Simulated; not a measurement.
# Nb2Rb4S8Ag2, PBE: a self-consistent calculation at fixed positions

Program: an electronic-structure code (development build), plane waves with its own PAW datasets. The cell is a slab in vacuum. It was generated, and needn't be a real material.

## Input

Lengths are in Å, energies in eV and positions fractional. Keys for the starting density, mixing and convergence are left out.

```yaml
crystal:
  lattice:
    - [11.891978, 0.0, 0.0]
    - [1.24888, 7.370892, 0.0]
    - [0.0, 0.0, 13.373242]
  atoms:
    - { symbol: Nb, position: [0.141578, 0.947418, 0.371461] }
    - { symbol: Nb, position: [0.693176, 0.542408, 0.283257] }
    - { symbol: Rb, position: [0.345335, 0.592727, 0.217274] }
    - { symbol: Rb, position: [0.034361, 0.48909, 0.35574] }
    - { symbol: Rb, position: [0.604942, 0.193493, 0.04172] }
    - { symbol: Rb, position: [0.820893, 0.999876, 0.308362] }
    - { symbol: S, position: [0.362247, 0.02385, 0.03907] }
    - { symbol: S, position: [0.270403, 0.164277, 0.364443] }
    - { symbol: S, position: [0.116144, 0.409302, 0.07959] }
    - { symbol: S, position: [0.078999, 0.853622, 0.225362] }
    - { symbol: S, position: [0.594989, 0.779491, 0.216972] }
    - { symbol: S, position: [0.574987, 0.273571, 0.287047] }
    - { symbol: S, position: [0.821906, 0.395991, 0.186116] }
    - { symbol: S, position: [0.857518, 0.918237, 0.033492] }
    - { symbol: Ag, position: [0.218986, 0.109353, 0.170623] }
    - { symbol: Ag, position: [0.734395, 0.673325, 0.087666] }
kpoints:
  mp_grid: { grid: [2, 3, 1], shift: [0.5, 0.0, 0.0] }
magnetization:
  spin_polarized: false
scf:
  occupations: { method: fermi_dirac }
  lower_state_search: "off"
hamiltonian:
  pseudopotentials: { kind: paw }
  xc: pbe
basis:
  ecutwfc: 420
```

## Result

- Free energy: -44571.0822 eV per cell, -2785.6926 eV per atom (its zero depends on the PAW datasets)
- Energy extrapolated to zero smearing: -44570.7118 eV per cell
- Valence electrons: 148
- k-points at the start of the run: 3
- Spin: not polarised

Electrons near each atom are the smooth valence density's integral over a sphere (radii in Å: Nb 1.40, Rb 1.40, S 1.32, Ag 1.40). The spheres may overlap, only waves up to 11 Å⁻¹ are summed, and the values aren't ionic charges.

| Atom | Electrons |
|---|---|
| Nb 1 | 11.24 |
| Nb 2 | 11.62 |
| Rb 3 | 7.44 |
| Rb 4 | 7.45 |
| Rb 5 | 7.44 |
| Rb 6 | 7.46 |
| S 7 | 5.02 |
| S 8 | 5.19 |
| S 9 | 4.91 |
| S 10 | 5.30 |
| S 11 | 5.50 |
| S 12 | 5.13 |
| S 13 | 5.45 |
| S 14 | 4.99 |
| Ag 15 | 17.92 |
| Ag 16 | 18.03 |

Long-wave Fourier components of the smooth valence density, as its integral over the cell times exp(-iG·r), in electrons:

| h k l | d, Å | Re | Im |
|---|---|---|---|
| 0 0 1 | 13.373 | 31.2 | -104 |
| 1 0 0 | 11.725 | 6.78 | 4.83 |
| 1 0 1 | 8.816 | -11.0 | 9.07 |
| 1 0 -1 | 8.816 | -10.5 | 20.4 |
| 0 1 0 | 7.371 | 9.23 | 2.72 |
| 1 1 0 | 6.771 | -15.3 | -25.9 |
| 0 0 2 | 6.687 | -26.5 | -17.7 |
| 0 1 1 | 6.455 | 3.00 | 1.25 |
| 0 1 -1 | 6.455 | -1.35 | 5.39 |
| 1 1 1 | 6.041 | -44.5 | -0.06 |
| 1 1 -1 | 6.041 | 3.70 | -8.64 |
| 2 0 0 | 5.862 | -42.8 | -27.3 |
| 1 -1 0 | 5.818 | 30.2 | -31.7 |
| 1 0 2 | 5.809 | 6.65 | 16.4 |

This state isn't known to be the ground state.
